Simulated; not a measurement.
# Rb4O4, r2SCAN: a self-consistent calculation at fixed positions

Program: an electronic-structure code (development build), plane waves with its own PAW datasets. The cell is strained, with displaced atoms. It was generated, and needn't be a real material.

## Input

Lengths are in Å, energies in eV and positions fractional. Keys for the starting density, mixing and convergence are left out.

```yaml
crystal:
  lattice:
    - [2.203037, 3.512807, 3.04731]
    - [6.24026, -3.370213, -2.956938]
    - [2.138684, 3.644716, -3.158109]
  atoms:
    - { symbol: Rb, position: [0.589651, 0.355668, 0.296591] }
    - { symbol: Rb, position: [0.111874, 0.866147, 0.239578] }
    - { symbol: Rb, position: [0.878919, 0.123091, 0.778621] }
    - { symbol: Rb, position: [0.351786, 0.627387, 0.787625] }
    - { symbol: O, position: [0.365236, 0.025333, 0.621941] }
    - { symbol: O, position: [0.877381, 0.476964, 0.601279] }
    - { symbol: O, position: [0.615544, 0.007743, 0.360005] }
    - { symbol: O, position: [0.132764, 0.51185, 0.36979] }
kpoints:
  mp_grid: { grid: [4, 3, 4], shift: [0.5, 0.0, 0.5] }
magnetization:
  spin_polarized: false
scf:
  occupations: { method: fermi_dirac }
  lower_state_search: "off"
hamiltonian:
  pseudopotentials: { kind: paw }
  xc: r2scan
basis:
  ecutwfc: 500
```

## Result

- Free energy: -15384.1634 eV per cell, -1923.0204 eV per atom (its zero depends on the PAW datasets)
- Energy extrapolated to zero smearing: -15384.1633 eV per cell
- Valence electrons: 60
- k-points at the start of the run: 24
- Spin: not polarised

Electrons near each atom are the smooth valence density's integral over a sphere (radii in Å: Rb 1.40, O 0.95). The spheres may overlap, only waves up to 11 Å⁻¹ are summed, and the values aren't ionic charges.

| Atom | Electrons |
|---|---|
| Rb 1 | 7.54 |
| Rb 2 | 7.50 |
| Rb 3 | 7.51 |
| Rb 4 | 7.48 |
| O 5 | 5.53 |
| O 6 | 5.71 |
| O 7 | 5.51 |
| O 8 | 5.72 |

Long-wave Fourier components of the smooth valence density, as the integral over the cell of the density times exp(-iG·r), in electrons:

| h k l | d, Å | Re | Im |
|---|---|---|---|
| 0 1 0 | 7.141 | 0.51 | -1.83 |
| 0 0 1 | 4.768 | -14.6 | -1.23 |
| 0 1 1 | 4.750 | 2.91 | 3.19 |
| 1 0 0 | 4.734 | 0.12 | -2.10 |
| 1 -1 0 | 4.566 | -15.6 | -0.70 |
| 1 0 1 | 4.180 | 1.44 | 0.18 |
| 1 1 1 | 3.680 | 22.8 | 1.04 |
| 0 2 0 | 3.570 | 17.6 | -1.51 |
| 1 -1 1 | 3.539 | -0.61 | 4.30 |
| 1 1 0 | 3.525 | 6.60 | 3.24 |
| 0 1 -1 | 3.474 | 0.62 | 2.49 |
| 0 2 1 | 3.453 | 5.47 | -1.91 |
| 1 -2 0 | 3.323 | 2.87 | -1.53 |
| 1 -1 -1 | 3.100 | 16.5 | 3.52 |

This state isn't known to be the ground state.
